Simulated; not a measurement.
# Co2Sb2, PBEsol +U: a self-consistent calculation at fixed positions

Program: an electronic-structure code (development build), plane waves with its own PAW datasets. The cell is a known structure type with other elements put in, at an estimated volume. It was generated, and needn't be a real material.

## Input

Lengths are in Å, energies in eV and positions fractional. Keys for the starting density, mixing and convergence are left out.

```yaml
crystal:
  lattice:
    - [2.74459633, 2.74459633, 0.0]
    - [-2.74459633, 2.74459633, 0.0]
    - [0.0, 0.0, 5.48919267]
  atoms:
    - { symbol: Co, position: [0.0, 0.0, 0.0], spin: 4.0 }
    - { symbol: Co, position: [0.5, 0.5, 0.5], spin: -4.0 }
    - { symbol: Sb, position: [0.0, 0.0, 0.5] }
    - { symbol: Sb, position: [0.5, 0.5, 0.0] }
kpoints:
  mp_grid: { grid: [5, 5, 4], shift: [0.0, 0.0, 0.5] }
magnetization:
  spin_polarized: true
scf:
  occupations: { method: fermi_dirac }
hamiltonian:
  pseudopotentials: { kind: paw }
  xc: pbesol
  hubbard:
    projectors: all-electron-ortho-atomic
    sites: [{ species: Co, l: d, u_eff: 5.76 }]
basis:
  ecutwfc: 420
```

## Result

- Free energy: -22995.7346 eV per cell, -5748.9337 eV per atom (its zero depends on the PAW datasets)
- Energy extrapolated to zero smearing: -22995.7001 eV per cell
- Valence electrons: 64
- k-points at the start of the run: 50 (the crystal's symmetry wasn't imposed)
- Spin: collinear
- Total spin moment of the cell: about 0.3 μB

Electrons near each atom are the smooth valence density's integral over a sphere (radii in Å: Co 1.39, Sb 1.40). The spheres may overlap, only waves up to 11 Å⁻¹ are summed, and the values aren't ionic charges. The spin moments are the program's own, from other spheres that don't overlap.

| Atom | Electrons | Spin moment, μB |
|---|---|---|
| Co 1 | 16.36 | 2.00 |
| Co 2 | 16.38 | -1.92 |
| Sb 3 | 13.08 | 0.00 |
| Sb 4 | 13.09 | 0.07 |

Long-wave Fourier components of the smooth valence density, as the integral over the cell of the density times exp(-iG·r), in electrons:

| h k l | d, Å | Re | Im |
|---|---|---|---|
| 0 1 0 | 3.881 | -0.03 | 0.00 |
| 1 0 0 | 3.881 | -0.05 | 0.00 |
| 0 1 1 | 3.169 | 7.33 | 0.00 |
| 0 1 -1 | 3.169 | 7.33 | 0.00 |
| 1 0 1 | 3.169 | 7.32 | 0.00 |
| 1 0 -1 | 3.169 | 7.32 | 0.00 |
| 0 0 2 | 2.745 | 40.2 | 0.00 |
| 1 1 0 | 2.745 | 40.3 | 0.00 |
| 1 -1 0 | 2.745 | 40.3 | 0.00 |
| 1 0 2 | 2.241 | 0.06 | 0.00 |
| 1 0 -2 | 2.241 | 0.06 | 0.00 |
| 1 1 2 | 1.941 | 30.0 | 0.00 |
| 1 1 -2 | 1.941 | 30.0 | 0.00 |
| 1 -1 2 | 1.941 | 30.0 | 0.00 |

This state isn't known to be the ground state.
